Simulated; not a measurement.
# F4P2N2CoSe4SnCu2, r2SCAN: a self-consistent calculation at fixed positions

Program: an electronic-structure code (development build), plane waves with its own PAW datasets. The cell is a stack of two films. It was generated, and needn't be a real material.

## Input

Lengths are in Å, energies in eV and positions fractional. Keys for the starting density, mixing and convergence are left out.

```yaml
crystal:
  lattice:
    - [5.438139, -0.027938, -0.014351]
    - [2.613098, -6.573019, -0.013337]
    - [-0.02384, 0.008992, 9.051589]
  atoms:
    - { symbol: F, position: [0.636139, 0.856944, 0.278519] }
    - { symbol: F, position: [0.768439, 0.285271, 0.200467] }
    - { symbol: F, position: [0.357708, 0.747864, 0.170615] }
    - { symbol: F, position: [0.065603, 0.42855, 0.313879] }
    - { symbol: P, position: [0.322164, 0.944579, 0.280815] }
    - { symbol: P, position: [0.043722, 0.333154, 0.181295] }
    - { symbol: "N", position: [0.9818, 0.456428, 0.024933] }
    - { symbol: "N", position: [0.219457, 0.086171, 0.176759] }
    - { symbol: Co, position: [0.456352, 0.971928, 0.677514] }
    - { symbol: Se, position: [0.694533, 0.876355, 0.874879] }
    - { symbol: Se, position: [0.003138, 0.289725, 0.731033] }
    - { symbol: Se, position: [0.315578, 0.687671, 0.608342] }
    - { symbol: Se, position: [0.587338, 0.094874, 0.470021] }
    - { symbol: Sn, position: [0.781728, 0.185398, 0.940393] }
    - { symbol: Cu, position: [0.081054, 0.559434, 0.809471] }
    - { symbol: Cu, position: [0.681171, 0.384831, 0.536447] }
kpoints:
  mp_grid: { grid: [4, 3, 2], shift: [0.5, 0.5, 0.0] }
magnetization:
  spin_polarized: false
scf:
  occupations: { method: fermi_dirac, width: 0.0256 }
  lower_state_search: "off"
hamiltonian:
  pseudopotentials: { kind: paw }
  xc: r2scan
basis:
  ecutwfc: 500
```

## Result

- Free energy: -51865.2517 eV per cell, -3241.5782 eV per atom (its zero depends on the PAW datasets)
- Energy extrapolated to zero smearing: -51865.2422 eV per cell
- Valence electrons: 181
- k-points at the start of the run: 12
- Spin: not polarised

Electrons near each atom are the smooth valence density's integral over a sphere (radii in Å: F 0.96, P 1.39, N 1.02, Co 1.39, Se 1.40, Sn 1.40, Cu 1.40). The spheres may overlap, only waves up to 11 Å⁻¹ are summed, and the values aren't ionic charges.

| Atom | Electrons |
|---|---|
| F 1 | 6.87 |
| F 2 | 6.82 |
| F 3 | 6.80 |
| F 4 | 6.97 |
| P 5 | 8.43 |
| P 6 | 9.28 |
| N 7 | 4.90 |
| N 8 | 5.71 |
| Co 9 | 16.66 |
| Se 10 | 15.19 |
| Se 11 | 15.18 |
| Se 12 | 14.93 |
| Se 13 | 14.98 |
| Sn 14 | 12.16 |
| Cu 15 | 18.48 |
| Cu 16 | 18.44 |

Long-wave Fourier components of the smooth valence density, as its integral over the cell times exp(-iG·r), in electrons:

| h k l | d, Å | Re | Im |
|---|---|---|---|
| 0 0 1 | 9.052 | -14.8 | 34.5 |
| 0 1 0 | 6.559 | 1.58 | -15.1 |
| 0 1 -1 | 5.316 | 7.95 | 12.7 |
| 0 1 1 | 5.306 | -4.91 | 0.15 |
| 1 0 0 | 5.043 | -7.51 | 17.0 |
| 1 1 0 | 5.004 | -15.8 | -10.9 |
| 0 0 2 | 4.526 | -18.0 | -6.80 |
| 1 0 -1 | 4.413 | 32.0 | -4.10 |
| 1 0 1 | 4.398 | 34.4 | 11.2 |
| 1 1 -1 | 4.390 | -5.26 | 14.8 |
| 1 1 1 | 4.369 | -22.7 | -7.32 |
| 0 1 -2 | 3.728 | 0.60 | -17.9 |
| 0 1 2 | 3.722 | -0.13 | -10.8 |
| 1 -1 0 | 3.426 | -73.8 | 32.4 |

This state isn't known to be the ground state.
